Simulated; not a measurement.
# O8In4Ag4, r2SCAN: a self-consistent calculation at fixed positions

Program: an electronic-structure code (development build), plane waves with its own PAW datasets. The cell is a slab in vacuum. It was generated, and needn't be a real material.

## Input

Lengths are in Å, energies in eV and positions fractional. Keys for the starting density, mixing and convergence are left out.

```yaml
crystal:
  lattice:
    - [3.383188, 0.0, 0.0]
    - [0.334562, -12.967449, 0.0]
    - [0.0, 0.0, 23.76183618]
  atoms:
    - { symbol: O, position: [0.755884, 0.083838, 0.48064424] }
    - { symbol: O, position: [0.271173, 0.086628, 0.60426153] }
    - { symbol: O, position: [0.755474, 0.586184, 0.39573847] }
    - { symbol: O, position: [0.267293, 0.582354, 0.5211362] }
    - { symbol: O, position: [0.748273, 0.420093, 0.47880061] }
    - { symbol: O, position: [0.273055, 0.419773, 0.60391318] }
    - { symbol: O, position: [0.766664, 0.915359, 0.39972116] }
    - { symbol: O, position: [0.25078, 0.920725, 0.52125468] }
    - { symbol: In, position: [0.258053, 0.997095, 0.43799586] }
    - { symbol: In, position: [0.771358, 0.000294, 0.56074267] }
    - { symbol: In, position: [0.25702, 0.497401, 0.43778495] }
    - { symbol: In, position: [0.766115, 0.500245, 0.56076795] }
    - { symbol: Ag, position: [0.759048, 0.243426, 0.47996809] }
    - { symbol: Ag, position: [0.262413, 0.248294, 0.60354351] }
    - { symbol: Ag, position: [0.744368, 0.753391, 0.40108374] }
    - { symbol: Ag, position: [0.265617, 0.748191, 0.52238029] }
kpoints:
  mp_grid: { grid: [5, 2, 1], shift: [0.5, 0.5, 0.0] }
magnetization:
  spin_polarized: false
scf:
  occupations: { method: fermi_dirac }
hamiltonian:
  pseudopotentials: { kind: paw }
  xc: r2scan
basis:
  ecutwfc: 500
efield:
  axis: 3
  dipole_correction: true
```

## Result

- Free energy: -57404.1198 eV per cell, -3587.7575 eV per atom (its zero depends on the PAW datasets)
- Energy extrapolated to zero smearing: -57404.1096 eV per cell
- Valence electrons: 176
- k-points at the start of the run: 5
- Spin: not polarised

Electrons near each atom are the smooth valence density's integral over a sphere (radii in Å: O 0.95, In 1.40, Ag 1.40). The spheres may overlap, only waves up to 11 Å⁻¹ are summed, and the values aren't ionic charges.

| Atom | Electrons |
|---|---|
| O 1 | 5.66 |
| O 2 | 5.55 |
| O 3 | 5.53 |
| O 4 | 5.65 |
| O 5 | 5.64 |
| O 6 | 5.54 |
| O 7 | 5.59 |
| O 8 | 5.66 |
| In 9 | 11.37 |
| In 10 | 11.39 |
| In 11 | 11.35 |
| In 12 | 11.38 |
| Ag 13 | 17.96 |
| Ag 14 | 17.94 |
| Ag 15 | 17.97 |
| Ag 16 | 17.93 |

Long-wave Fourier components of the smooth valence density, as its integral over the cell times exp(-iG·r), in electrons:

| h k l | d, Å | Re | Im |
|---|---|---|---|
| 0 0 1 | 23.762 | -158 | 0.71 |
| 0 1 0 | 12.967 | 0.99 | 0.09 |
| 0 0 2 | 11.881 | 111 | -0.76 |
| 0 1 1 | 11.383 | 21.9 | -0.48 |
| 0 1 -1 | 11.383 | -23.9 | -0.28 |
| 0 1 2 | 8.760 | -32.7 | 1.25 |
| 0 1 -2 | 8.760 | 34.6 | 0.66 |
| 0 0 3 | 7.921 | -52.7 | 0.03 |
| 0 1 3 | 6.759 | 25.2 | -1.75 |
| 0 1 -3 | 6.759 | -26.8 | -0.62 |
| 0 2 0 | 6.484 | -0.77 | -1.34 |
| 0 2 1 | 6.255 | 0.46 | 0.74 |
| 0 2 -1 | 6.255 | -1.31 | 1.84 |
| 0 0 4 | 5.941 | 2.85 | 1.00 |

This state isn't known to be the ground state.
